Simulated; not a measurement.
# MnTiS2, PBE0: a self-consistent calculation at fixed positions

Program: an electronic-structure code (development build), plane waves with its own PAW datasets. The cell is a known structure type with other elements put in, at an estimated volume. It was generated, and needn't be a real material.

## Input

Lengths are in Å, energies in eV and positions fractional. Keys for the starting density, mixing and convergence are left out.

```yaml
crystal:
  lattice:
    - [3.53239151, 0.0, 0.0]
    - [-1.76619576, 3.05914334, 0.0]
    - [0.0, -2.03942589, 6.32397819]
  atoms:
    - { symbol: Mn, position: [0.1481, 0.2962, 0.4443], spin: 4.5 }
    - { symbol: Ti, position: [0.0, 0.0, 0.0], spin: 1.0 }
    - { symbol: S, position: [0.2657, 0.5314, 0.7971] }
    - { symbol: S, position: [0.7425, 0.485, 0.2275] }
kpoints:
  mp_grid: { grid: [2, 2, 1], shift: [0, 0, 0] }
magnetization:
  spin_polarized: true
scf:
  occupations: { method: methfessel_paxton, width: 0.0301 }
hamiltonian:
  pseudopotentials: { kind: paw }
  xc: pbe0
basis:
  ecutwfc: 420
```

## Result

The hybrid ran on the mesh above. Its free energy and density were then corrected to a 6×6×3 mesh, by adding the change that a PBE run showed between the two meshes.

- Free energy: -8207.8555 eV per cell, -2051.9639 eV per atom (its zero depends on the PAW datasets)
- Valence electrons: 39
- k-points at the start of the run: 3
- Spin: collinear
- Total spin moment of the cell: about 3.2 μB

Electrons near each atom are the smooth valence density's integral over a sphere (radii in Å: Mn 1.40, Ti 1.40, S 1.32). The spheres may overlap, only waves up to 11 Å⁻¹ are summed, and the values aren't ionic charges. The spin moments are the program's own, from other spheres that don't overlap.

| Atom | Electrons | Spin moment, μB |
|---|---|---|
| Mn 1 | 14.31 | 3.98 |
| Ti 2 | 11.10 | 0.24 |
| S 3 | 5.65 | 0.03 |
| S 4 | 5.63 | 0.09 |

Long-wave Fourier components of the smooth valence density, as its integral over the cell times exp(-iG·r), in electrons:

| h k l | d, Å | Re | Im |
|---|---|---|---|
| 0 0 1 | 6.324 | -0.09 | -4.77 |
| 0 0 2 | 3.162 | 10.4 | 7.68 |
| 0 1 -1 | 3.020 | 13.1 | 8.35 |
| 1 0 0 | 3.020 | 13.2 | -8.37 |
| 1 -1 0 | 3.020 | 13.2 | 8.37 |
| 0 1 0 | 2.912 | -0.80 | -9.51 |
| 1 0 -1 | 2.912 | -0.77 | 9.51 |
| 1 -1 1 | 2.912 | -0.77 | -9.51 |
| 0 1 -2 | 2.571 | 2.16 | -4.70 |
| 1 0 1 | 2.571 | 2.16 | 4.71 |
| 1 -1 -1 | 2.571 | 2.16 | -4.71 |
| 0 1 1 | 2.381 | 4.20 | 8.94 |
| 1 0 -2 | 2.381 | 4.25 | -8.94 |
| 1 -1 2 | 2.381 | 4.25 | 8.94 |

This state isn't known to be the ground state. A hybrid can settle in a wrong state on a partly filled d or f shell, so these values are doubtful.
